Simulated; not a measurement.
# Tb2Re3O4H4, PBE: a self-consistent calculation at fixed positions

Program: an electronic-structure code (development build), plane waves with its own PAW datasets. The cell is a crystal's, with a point defect. It was generated, and needn't be a real material.

## Input

Lengths are in Å, energies in eV and positions fractional. Keys for the starting density, mixing and convergence are left out.

```yaml
crystal:
  lattice:
    - [6.110188, 0.000581, 0.011446]
    - [0.00035, 3.670191, 0.000718]
    - [-2.28068, 0.000992, 6.207974]
  atoms:
    - { symbol: Tb, position: [0.306678, 0.253979, 0.114881] }
    - { symbol: Tb, position: [0.691822, 0.748917, 0.869981] }
    - { symbol: Re, position: [0.242865, 0.761121, 0.431616] }
    - { symbol: Re, position: [0.752886, 0.256799, 0.56416] }
    - { symbol: O, position: [0.108611, 0.743079, 0.919883] }
    - { symbol: O, position: [0.892427, 0.260209, 0.078205] }
    - { symbol: H, position: [0.113955, 0.753897, 0.769086] }
    - { symbol: H, position: [0.880222, 0.253756, 0.22029] }
    - { symbol: O, position: [0.560989, 0.742683, 0.170042] }
    - { symbol: O, position: [0.451247, 0.250351, 0.83468] }
    - { symbol: H, position: [0.685524, 0.749708, 0.300527] }
    - { symbol: H, position: [0.307805, 0.269321, 0.693938] }
    - { symbol: Re, position: [0.85307, 0.926363, 0.276585] }
kpoints:
  mp_grid: { grid: [3, 5, 3], shift: [0.5, 0.0, 0.0] }
magnetization:
  spin_polarized: false
scf:
  occupations: { method: fermi_dirac }
  lower_state_search: "off"
hamiltonian:
  pseudopotentials: { kind: paw }
  xc: pbe
basis:
  ecutwfc: 420
```

## Result

- Free energy: -54799.3507 eV per cell, -4215.3347 eV per atom (its zero depends on the PAW datasets)
- Energy extrapolated to zero smearing: -54798.6380 eV per cell
- Valence electrons: 111
- k-points at the start of the run: 23
- Spin: not polarised

Electrons near each atom are the smooth valence density's integral over a sphere (radii in Å: Tb 1.40, Re 1.40, O 0.95, H 0.66). The spheres may overlap, only waves up to 11 Å⁻¹ are summed, and the values aren't ionic charges.

| Atom | Electrons |
|---|---|
| Tb 1 | 17.10 |
| Tb 2 | 17.27 |
| Re 3 | 13.61 |
| Re 4 | 13.44 |
| O 5 | 5.83 |
| O 6 | 6.02 |
| H 7 | 0.96 |
| H 8 | 1.56 |
| O 9 | 6.11 |
| O 10 | 5.83 |
| H 11 | 1.66 |
| H 12 | 0.90 |
| Re 13 | 15.71 |

Long-wave Fourier components of the smooth valence density, as its integral over the cell times exp(-iG·r), in electrons:

| h k l | d, Å | Re | Im |
|---|---|---|---|
| 0 0 1 | 6.212 | 13.0 | -11.9 |
| 1 0 0 | 5.739 | -4.19 | 10.3 |
| 1 0 -1 | 5.197 | 4.73 | 5.19 |
| 0 1 0 | 3.670 | 7.98 | 4.49 |
| 1 0 1 | 3.639 | -15.6 | -8.64 |
| 1 0 -2 | 3.236 | 8.04 | -10.3 |
| 0 1 1 | 3.160 | -4.98 | -9.18 |
| 0 1 -1 | 3.159 | 0.13 | 6.33 |
| 0 0 2 | 3.106 | 2.48 | 3.72 |
| 1 1 0 | 3.092 | -1.43 | 8.01 |
| 1 -1 0 | 3.092 | 10.8 | 2.58 |
| 2 0 -1 | 3.031 | -9.74 | -2.93 |
| 1 -1 -1 | 2.998 | 16.0 | 6.97 |
| 1 1 -1 | 2.998 | -29.1 | 1.94 |

This state isn't known to be the ground state.
